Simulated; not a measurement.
# As2Pd2N, PBE: a self-consistent calculation at fixed positions

Program: an electronic-structure code (development build), plane waves with its own PAW datasets. The cell is a known structure type with other elements put in, then strained and with its atoms displaced. It was generated, and needn't be a real material.

## Input

Lengths are in Å, energies in eV and positions fractional. Keys for the starting density, mixing and convergence are left out.

```yaml
crystal:
  lattice:
    - [-0.010886, 3.734697, -0.115056]
    - [3.978984, -0.010886, -0.057572]
    - [2.050017, 1.993741, -4.620006]
  atoms:
    - { symbol: As, position: [0.380214, 0.405508, 0.218739] }
    - { symbol: As, position: [0.617347, 0.61165, 0.772435] }
    - { symbol: Pd, position: [0.785522, 0.250696, 0.475085] }
    - { symbol: Pd, position: [0.253184, 0.726387, 0.4996] }
    - { symbol: "N", position: [0.976517, 0.004263, 0.006016] }
kpoints:
  mp_grid: { grid: [5, 5, 4], shift: [0.5, 0.5, 0.5] }
magnetization:
  spin_polarized: false
scf:
  occupations: { method: fermi_dirac }
  lower_state_search: "off"
hamiltonian:
  pseudopotentials: { kind: paw }
  xc: pbe
basis:
  ecutwfc: 420
```

## Result

- Free energy: -24033.7956 eV per cell, -4806.7591 eV per atom (its zero depends on the PAW datasets)
- Energy extrapolated to zero smearing: -24033.7383 eV per cell
- Valence electrons: 71
- k-points at the start of the run: 50
- Spin: not polarised

Electrons near each atom are the smooth valence density's integral over a sphere (radii in Å: As 1.40, Pd 1.40, N 1.02). The spheres may overlap, only waves up to 11 Å⁻¹ are summed, and the values aren't ionic charges.

| Atom | Electrons |
|---|---|
| As 1 | 15.50 |
| As 2 | 15.18 |
| Pd 3 | 18.09 |
| Pd 4 | 18.00 |
| N 5 | 4.32 |

Long-wave Fourier components of the smooth valence density, as its integral over the cell times exp(-iG·r), in electrons:

| h k l | d, Å | Re | Im |
|---|---|---|---|
| 0 0 1 | 4.526 | -20.7 | -2.36 |
| 0 1 1 | 3.682 | -12.5 | 0.17 |
| 0 1 0 | 3.603 | -15.9 | 0.71 |
| 1 0 1 | 3.524 | -14.3 | -0.18 |
| 1 0 0 | 3.378 | -9.55 | 0.09 |
| 1 -1 0 | 2.730 | 0.60 | 5.84 |
| 1 1 1 | 2.711 | 0.49 | -0.73 |
| 0 1 2 | 2.439 | 13.7 | 0.10 |
| 1 0 2 | 2.418 | 9.62 | 0.66 |
| 1 1 2 | 2.394 | 23.9 | 2.19 |
| 0 1 -1 | 2.371 | 13.2 | -0.63 |
| 1 -1 1 | 2.363 | 25.2 | -1.38 |
| 1 -1 -1 | 2.314 | 20.9 | -4.32 |
| 1 0 -1 | 2.280 | 8.08 | 0.91 |

This state isn't known to be the ground state.
